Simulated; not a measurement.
# KAlGeH, PBE: a self-consistent calculation at fixed positions

Program: an electronic-structure code (development build), plane waves with its own PAW datasets. The cell is a known structure type with other elements put in, then strained and with its atoms displaced. It was generated, and needn't be a real material.

## Input

Lengths are in Å, energies in eV and positions fractional. Keys for the starting density, mixing and convergence are left out.

```yaml
crystal:
  lattice:
    - [2.168716, 3.902966, -0.047136]
    - [-2.167437, 3.902228, -0.076605]
    - [0.035378, -0.085767, 5.465133]
  atoms:
    - { symbol: K, position: [0.000427, 0.012279, 0.013885] }
    - { symbol: Al, position: [0.643083, 0.678113, 0.540647] }
    - { symbol: Ge, position: [0.338608, 0.334963, 0.45036] }
    - { symbol: H, position: [0.660093, 0.661294, 0.867577] }
kpoints:
  mp_grid: { grid: [5, 5, 4], shift: [0.0, 0.5, 0.5] }
magnetization:
  spin_polarized: false
scf:
  occupations: { method: fermi_dirac }
  lower_state_search: "off"
hamiltonian:
  pseudopotentials: { kind: paw }
  xc: pbe
basis:
  ecutwfc: 420
```

## Result

- Free energy: -6386.1925 eV per cell, -1596.5481 eV per atom (its zero depends on the PAW datasets)
- Energy extrapolated to zero smearing: -6386.1411 eV per cell
- Valence electrons: 27
- k-points at the start of the run: 50
- Spin: not polarised

Electrons near each atom are the smooth valence density's integral over a sphere (radii in Å: K 1.40, Al 1.40, Ge 1.40, H 0.66). The spheres may overlap, only waves up to 11 Å⁻¹ are summed, and the values aren't ionic charges.

| Atom | Electrons |
|---|---|
| K 1 | 7.83 |
| Al 2 | 2.06 |
| Ge 3 | 12.87 |
| H 4 | 0.64 |

Long-wave Fourier components of the smooth valence density, as its integral over the cell times exp(-iG·r), in electrons:

| h k l | d, Å | Re | Im |
|---|---|---|---|
| 0 0 1 | 5.463 | -5.68 | -3.27 |
| 1 1 0 | 3.901 | 0.15 | 7.56 |
| 1 0 0 | 3.791 | -0.83 | -7.75 |
| 0 1 0 | 3.789 | -0.43 | -8.21 |
| 1 1 -1 | 3.223 | 6.41 | -9.49 |
| 0 1 -1 | 3.153 | 13.3 | 6.96 |
| 1 1 1 | 3.128 | 12.9 | -8.13 |
| 1 0 -1 | 3.120 | 13.4 | 7.26 |
| 1 0 1 | 3.109 | 7.04 | 8.71 |
| 0 1 1 | 3.075 | 6.59 | 8.33 |
| 0 0 2 | 2.731 | 12.2 | 5.17 |
| 1 1 -2 | 2.271 | 4.31 | 8.62 |
| 0 1 -2 | 2.244 | -3.18 | -2.63 |
| 2 1 0 | 2.231 | 11.9 | -0.83 |

This state isn't known to be the ground state.
